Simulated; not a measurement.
# OMg2, PBE: a self-consistent calculation at fixed positions

Program: an electronic-structure code (development build), plane waves with its own PAW datasets. The cell is a known structure type with other elements put in, then strained and with its atoms displaced. It was generated, and needn't be a real material.

## Input

Lengths are in Å, energies in eV and positions fractional. Keys for the starting density, mixing and convergence are left out.

```yaml
crystal:
  lattice:
    - [0.036438, 2.946915, 2.89314]
    - [3.004558, 0.000802, 2.928777]
    - [2.980067, 2.95806, 0.025293]
  atoms:
    - { symbol: O, position: [0.992704, 0.015115, 0.985576] }
    - { symbol: Mg, position: [0.24773, 0.249377, 0.26583] }
    - { symbol: Mg, position: [0.743213, 0.76718, 0.74608] }
kpoints:
  mp_grid: { grid: [5, 5, 5], shift: [0.0, 0.5, 0.5] }
magnetization:
  spin_polarized: false
scf:
  occupations: { method: fermi_dirac }
  lower_state_search: "off"
hamiltonian:
  pseudopotentials: { kind: paw }
  xc: pbe
basis:
  ecutwfc: 420
```

## Result

- Free energy: -4414.7056 eV per cell, -1471.5685 eV per atom (its zero depends on the PAW datasets)
- Energy extrapolated to zero smearing: -4414.6964 eV per cell
- Valence electrons: 26
- k-points at the start of the run: 63
- Spin: not polarised

Electrons near each atom are the smooth valence density's integral over a sphere (radii in Å: O 0.95, Mg 1.40). The spheres may overlap, only waves up to 11 Å⁻¹ are summed, and the values aren't ionic charges.

| Atom | Electrons |
|---|---|
| O 1 | 5.47 |
| Mg 2 | 8.83 |
| Mg 3 | 8.82 |

Long-wave Fourier components of the smooth valence density, as its integral over the cell times exp(-iG·r), in electrons:

| h k l | d, Å | Re | Im |
|---|---|---|---|
| 1 1 1 | 3.420 | 5.06 | 0.18 |
| 0 1 0 | 3.419 | 5.59 | -0.50 |
| 0 0 1 | 3.381 | 3.80 | 0.46 |
| 1 0 0 | 3.364 | 4.52 | 0.21 |
| 0 1 1 | 2.974 | -9.49 | 1.24 |
| 1 0 1 | 2.952 | -9.50 | 0.75 |
| 1 1 0 | 2.898 | -9.43 | 0.11 |
| 1 1 2 | 2.099 | 14.9 | -0.75 |
| 1 2 1 | 2.097 | 14.9 | -1.50 |
| 1 -1 0 | 2.091 | 14.9 | 1.39 |
| 0 1 -1 | 2.072 | 14.7 | -0.74 |
| 2 1 1 | 2.064 | 14.8 | -0.12 |
| 1 0 -1 | 2.054 | 14.7 | 0.64 |
| 1 2 2 | 1.800 | 2.17 | 0.14 |

This state isn't known to be the ground state.
